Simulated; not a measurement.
# RhLi2O2, PBEsol with spin-orbit coupling: a self-consistent calculation at fixed positions

Program: an electronic-structure code (development build), plane waves with its own PAW datasets. The cell is a known structure type with other elements put in, then strained and with its atoms displaced. It was generated, and needn't be a real material.

## Input

Lengths are in Å, energies in eV and positions fractional. Keys for the starting density, mixing and convergence are left out.

```yaml
crystal:
  lattice:
    - [-0.054426, 2.949905, -0.016573]
    - [3.738892, -0.068421, -0.012864]
    - [1.85832, 1.466796, -4.596411]
  atoms:
    - { symbol: Rh, position: [0.0727, 0.956843, 0.00557], spin: 1, spin_axis: [0.35942, 0.2837, -0.88901] }
    - { symbol: Li, position: [0.260411, 0.279085, 0.482462] }
    - { symbol: Li, position: [0.703621, 0.718521, 0.542897] }
    - { symbol: O, position: [0.658543, 0.122278, 0.769358] }
    - { symbol: O, position: [0.280908, 0.829837, 0.35002] }
kpoints:
  mp_grid: { grid: [6, 5, 4], shift: [0.0, 0.0, 0.0] }
magnetization:
  noncollinear: true
  spin_orbit: true
scf:
  occupations: { method: gaussian, width: 0.0377 }
hamiltonian:
  pseudopotentials: { kind: paw_fr }
  xc: pbesol
basis:
  ecutwfc: 420
```

## Result

- Free energy: -7867.8952 eV per cell, -1573.5790 eV per atom (its zero depends on the PAW datasets)
- Energy extrapolated to zero smearing: -7867.8947 eV per cell
- Valence electrons: 35
- k-points at the start of the run: 120
- Spin: spinor wavefunctions
- Total spin moment of the cell: about (0.2, -0.1, -0.9) μB

Electrons near each atom are the smooth valence density's integral over a sphere (radii in Å: Rh 1.40, Li 1.40, O 0.95). The spheres may overlap, only waves up to 11 Å⁻¹ are summed, and the values aren't ionic charges. The spin moments are the program's own, under a smooth weight round each atom that overlaps its neighbours', so an atom can show some of a neighbour's spin and they needn't add up to the total.

| Atom | Electrons | Spin moment (x, y, z), μB |
|---|---|---|
| Rh 1 | 17.05 | 0.13, -0.04, -0.60 |
| Li 2 | 3.92 | 0.01, 0.00, -0.03 |
| Li 3 | 4.75 | 0.01, 0.00, -0.04 |
| O 4 | 5.86 | 0.06, -0.02, -0.27 |
| O 5 | 5.76 | 0.03, -0.01, -0.10 |

Long-wave Fourier components of the smooth valence density, as its integral over the cell times exp(-iG·r), in electrons:

| h k l | d, Å | Re | Im |
|---|---|---|---|
| 0 0 1 | 4.581 | 6.61 | 0.81 |
| 0 1 1 | 3.469 | 17.2 | 1.32 |
| 0 1 0 | 3.451 | 16.2 | 4.08 |
| 1 0 1 | 2.816 | 2.18 | -3.48 |
| 1 0 0 | 2.797 | 5.39 | -5.22 |
| 0 1 2 | 2.373 | 3.13 | 5.49 |
| 1 -1 0 | 2.357 | 2.44 | -5.53 |
| 0 1 -1 | 2.357 | 3.22 | -0.85 |
| 0 0 2 | 2.291 | 6.67 | 3.25 |
| 1 1 1 | 2.274 | 4.27 | -1.39 |
| 1 0 2 | 2.134 | 11.5 | -6.50 |
| 1 0 -1 | 2.109 | 13.2 | 0.62 |
| 1 -1 1 | 2.100 | 2.14 | -5.00 |
| 1 -1 -1 | 2.092 | 5.47 | -3.88 |

This state isn't known to be the ground state.
